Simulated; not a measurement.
# TlAlF4, PBE: a self-consistent calculation at fixed positions

Program: an electronic-structure code (development build), plane waves with its own PAW datasets. The cell is strained, with displaced atoms. It was generated, and needn't be a real material.

## Input

Lengths are in Å, energies in eV and positions fractional. Keys for the starting density, mixing and convergence are left out.

```yaml
crystal:
  lattice:
    - [3.52184, 0.069341, 0.009772]
    - [0.069341, 3.747716, 0.030826]
    - [0.017174, 0.054178, 6.359441]
  atoms:
    - { symbol: Tl, position: [0.529236, 0.473594, 0.492499] }
    - { symbol: Al, position: [0.02045, 0.989158, 0.004122] }
    - { symbol: F, position: [0.474144, 0.004701, 0.014645] }
    - { symbol: F, position: [0.003632, 0.476615, 0.998406] }
    - { symbol: F, position: [0.992417, 0.030377, 0.287276] }
    - { symbol: F, position: [0.993824, 0.986667, 0.736523] }
kpoints:
  mp_grid: { grid: [5, 5, 3], shift: [0.0, 0.5, 0.5] }
magnetization:
  spin_polarized: false
scf:
  occupations: { method: fermi_dirac }
  lower_state_search: "off"
hamiltonian:
  pseudopotentials: { kind: paw }
  xc: pbe
basis:
  ecutwfc: 420
```

## Result

- Free energy: -15221.2194 eV per cell, -2536.8699 eV per atom (its zero depends on the PAW datasets)
- Energy extrapolated to zero smearing: -15221.2194 eV per cell
- Valence electrons: 44
- k-points at the start of the run: 38
- Spin: not polarised

Electrons near each atom are the smooth valence density's integral over a sphere (radii in Å: Tl 1.40, Al 1.40, F 0.96). The spheres may overlap, only waves up to 11 Å⁻¹ are summed, and the values aren't ionic charges.

| Atom | Electrons |
|---|---|
| Tl 1 | 11.10 |
| Al 2 | 5.31 |
| F 3 | 6.88 |
| F 4 | 6.80 |
| F 5 | 6.75 |
| F 6 | 6.78 |

Long-wave Fourier components of the smooth valence density, as its integral over the cell times exp(-iG·r), in electrons:

| h k l | d, Å | Re | Im |
|---|---|---|---|
| 0 0 1 | 6.359 | 2.19 | -0.93 |
| 0 1 0 | 3.745 | 4.59 | -3.03 |
| 1 0 0 | 3.520 | 4.77 | 0.74 |
| 0 1 1 | 3.251 | 4.53 | 0.41 |
| 0 1 -1 | 3.204 | 7.64 | 0.44 |
| 0 0 2 | 3.179 | 8.34 | 1.37 |
| 1 0 1 | 3.086 | 5.77 | -1.45 |
| 1 0 -1 | 3.073 | 5.71 | -3.51 |
| 1 1 0 | 2.615 | 6.09 | -1.59 |
| 1 -1 0 | 2.518 | 5.45 | -1.13 |
| 0 1 2 | 2.444 | -13.7 | -1.44 |
| 1 1 1 | 2.432 | -17.6 | -0.82 |
| 1 1 -1 | 2.406 | -14.8 | -1.37 |
| 0 1 -2 | 2.404 | -14.6 | -1.15 |

This state isn't known to be the ground state.
